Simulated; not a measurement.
# HoFe3B2, PBE +U: a self-consistent calculation at fixed positions

Program: an electronic-structure code (development build), plane waves with its own PAW datasets. The cell is a known structure type with other elements put in, then strained and with its atoms displaced. It was generated, and needn't be a real material.

## Input

Lengths are in Å, energies in eV and positions fractional. Keys for the starting density, mixing and convergence are left out.

```yaml
crystal:
  lattice:
    - [2.543478, 4.348022, -0.008044]
    - [-2.517523, 4.333037, -0.011349]
    - [0.001961, -0.006643, 2.980312]
  atoms:
    - { symbol: Ho, position: [0.032447, 0.013439, 0.075971], spin: 4.0 }
    - { symbol: Fe, position: [0.488852, 0.546906, 0.475379], spin: 4.0 }
    - { symbol: Fe, position: [0.495045, 0.005877, 0.537948], spin: 4.0 }
    - { symbol: Fe, position: [0.995203, 0.504192, 0.501821], spin: 4.0 }
    - { symbol: B, position: [0.325424, 0.336705, 0.020137] }
    - { symbol: B, position: [0.665883, 0.678661, 0.033788] }
kpoints:
  mp_grid: { grid: [4, 4, 6], shift: [0.0, 0.0, 0.0] }
magnetization:
  spin_polarized: true
scf:
  occupations: { method: fermi_dirac, width: 0.0247 }
hamiltonian:
  pseudopotentials: { kind: paw }
  xc: pbe
  hubbard:
    projectors: all-electron-ortho-atomic
    sites:
      - { species: Fe, l: d, u: 6.05, j: 0.94 }
      - { species: Ho, l: f, u: 5.01, j: 0.97 }
basis:
  ecutwfc: 420
```

## Result

- Free energy: -25063.6458 eV per cell, -4177.2743 eV per atom (its zero depends on the PAW datasets)
- Energy extrapolated to zero smearing: -25063.6444 eV per cell
- Valence electrons: 75
- k-points at the start of the run: 52
- Spin: collinear
- Total spin moment of the cell: about 6.1 μB

Electrons near each atom are the smooth valence density's integral over a sphere (radii in Å: Ho 1.40, Fe 1.40, B 1.15). The spheres may overlap, only waves up to 11 Å⁻¹ are summed, and the values aren't ionic charges. The spin moments are the program's own, from other spheres that don't overlap.

| Atom | Electrons | Spin moment, μB |
|---|---|---|
| Ho 1 | 19.15 | 4.04 |
| Fe 2 | 16.54 | 1.85 |
| Fe 3 | 16.51 | 2.23 |
| Fe 4 | 16.43 | -2.24 |
| B 5 | 3.13 | -0.03 |
| B 6 | 3.37 | -0.04 |

Long-wave Fourier components of the smooth valence density, as its integral over the cell times exp(-iG·r), in electrons:

| h k l | d, Å | Re | Im |
|---|---|---|---|
| 1 0 0 | 4.383 | 0.66 | -4.39 |
| 0 1 0 | 4.361 | 1.53 | 2.50 |
| 1 1 0 | 4.340 | -0.25 | -7.67 |
| 0 0 1 | 2.980 | -19.2 | -5.59 |
| 1 -1 0 | 2.530 | 2.85 | 1.14 |
| 2 1 0 | 2.518 | 2.19 | -3.98 |
| 1 2 0 | 2.506 | 3.98 | 0.94 |
| 1 0 -1 | 2.466 | 19.8 | 4.34 |
| 0 1 -1 | 2.465 | 18.8 | -2.34 |
| 1 0 1 | 2.463 | 17.7 | -7.07 |
| 1 1 -1 | 2.462 | 20.7 | 8.26 |
| 0 1 1 | 2.457 | 19.2 | -4.92 |
| 1 1 1 | 2.452 | 16.8 | -9.48 |
| 2 0 0 | 2.192 | 35.9 | -1.73 |

This state isn't known to be the ground state. An open f shell has many self-consistent states, and a run often ends in a higher one.
